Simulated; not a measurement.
# As8Ho4Si4, r2SCAN: a self-consistent calculation at fixed positions

Program: an electronic-structure code (development build), plane waves with its own PAW datasets. The cell is a known structure type with other elements put in, at an estimated volume. It was generated, and needn't be a real material.

## Input

Lengths are in Å, energies in eV and positions fractional. Keys for the starting density, mixing and convergence are left out.

```yaml
crystal:
  lattice:
    - [0.0, 0.0, 8.960706]
    - [4.434682, 0.0, 0.0]
    - [2.217341, 8.386999, -4.480353]
  atoms:
    - { symbol: As, position: [0.638, 0.205, 0.59] }
    - { symbol: As, position: [0.048, 0.795, 0.41] }
    - { symbol: As, position: [0.362, 0.795, 0.41] }
    - { symbol: As, position: [0.952, 0.205, 0.59] }
    - { symbol: As, position: [0.074, 0.426, 0.148] }
    - { symbol: As, position: [0.926, 0.574, 0.852] }
    - { symbol: Ho, position: [0.702, 0.798, 0.404] }
    - { symbol: Ho, position: [0.298, 0.202, 0.596] }
    - { symbol: Ho, position: [0.266, 0.0, 0.0] }
    - { symbol: Ho, position: [0.734, 0.0, 0.0] }
    - { symbol: Si, position: [0.38, 0.355, 0.29] }
    - { symbol: Si, position: [0.09, 0.645, 0.71] }
    - { symbol: Si, position: [0.62, 0.645, 0.71] }
    - { symbol: Si, position: [0.91, 0.355, 0.29] }
    - { symbol: As, position: [0.574, 0.426, 0.148] }
    - { symbol: As, position: [0.426, 0.574, 0.852] }
kpoints:
  mp_grid: { grid: [3, 4, 2], shift: [0.0, 0.5, 0.0] }
magnetization:
  spin_polarized: false
scf:
  occupations: { method: fermi_dirac }
  lower_state_search: standard
hamiltonian:
  pseudopotentials: { kind: paw }
  xc: r2scan
basis:
  ecutwfc: 500
```

## Result

- Free energy: -86789.6276 eV per cell, -5424.3517 eV per atom (its zero depends on the PAW datasets)
- Energy extrapolated to zero smearing: -86788.8200 eV per cell
- Valence electrons: 220
- k-points at the start of the run: 12
- Spin: not polarised

Electrons near each atom are the smooth valence density's integral over a sphere (radii in Å: As 1.40, Ho 1.40, Si 1.40). The spheres may overlap, only waves up to 11 Å⁻¹ are summed, and the values aren't ionic charges.

| Atom | Electrons |
|---|---|
| As 1 | 14.17 |
| As 2 | 14.17 |
| As 3 | 14.17 |
| As 4 | 14.17 |
| As 5 | 14.18 |
| As 6 | 14.18 |
| Ho 7 | 18.95 |
| Ho 8 | 18.95 |
| Ho 9 | 18.81 |
| Ho 10 | 18.81 |
| Si 11 | 3.37 |
| Si 12 | 3.37 |
| Si 13 | 3.37 |
| Si 14 | 3.37 |
| As 15 | 14.17 |
| As 16 | 14.17 |

Long-wave Fourier components of the smooth valence density, as its integral over the cell times exp(-iG·r), in electrons:

| h k l | d, Å | Re | Im |
|---|---|---|---|
| 0 0 1 | 8.387 | -10.5 | 0.00 |
| 1 0 0 | 7.904 | -5.95 | 0.00 |
| 1 0 -1 | 7.904 | -5.94 | 0.00 |
| 1 0 1 | 4.744 | 1.85 | 0.00 |
| 1 0 -2 | 4.744 | 1.85 | 0.00 |
| 2 0 -1 | 4.480 | 21.9 | 0.00 |
| 0 1 0 | 4.287 | 7.49 | 0.00 |
| 0 1 1 | 4.287 | 7.49 | 0.00 |
| 0 0 2 | 4.194 | 43.6 | 0.00 |
| 1 1 0 | 3.975 | -9.74 | 0.00 |
| 1 -1 -1 | 3.975 | -9.75 | 0.00 |
| 2 0 0 | 3.952 | -11.7 | 0.00 |
| 2 0 -2 | 3.952 | -11.7 | 0.00 |
| 1 1 1 | 3.592 | 1.26 | 0.00 |

This state isn't known to be the ground state.
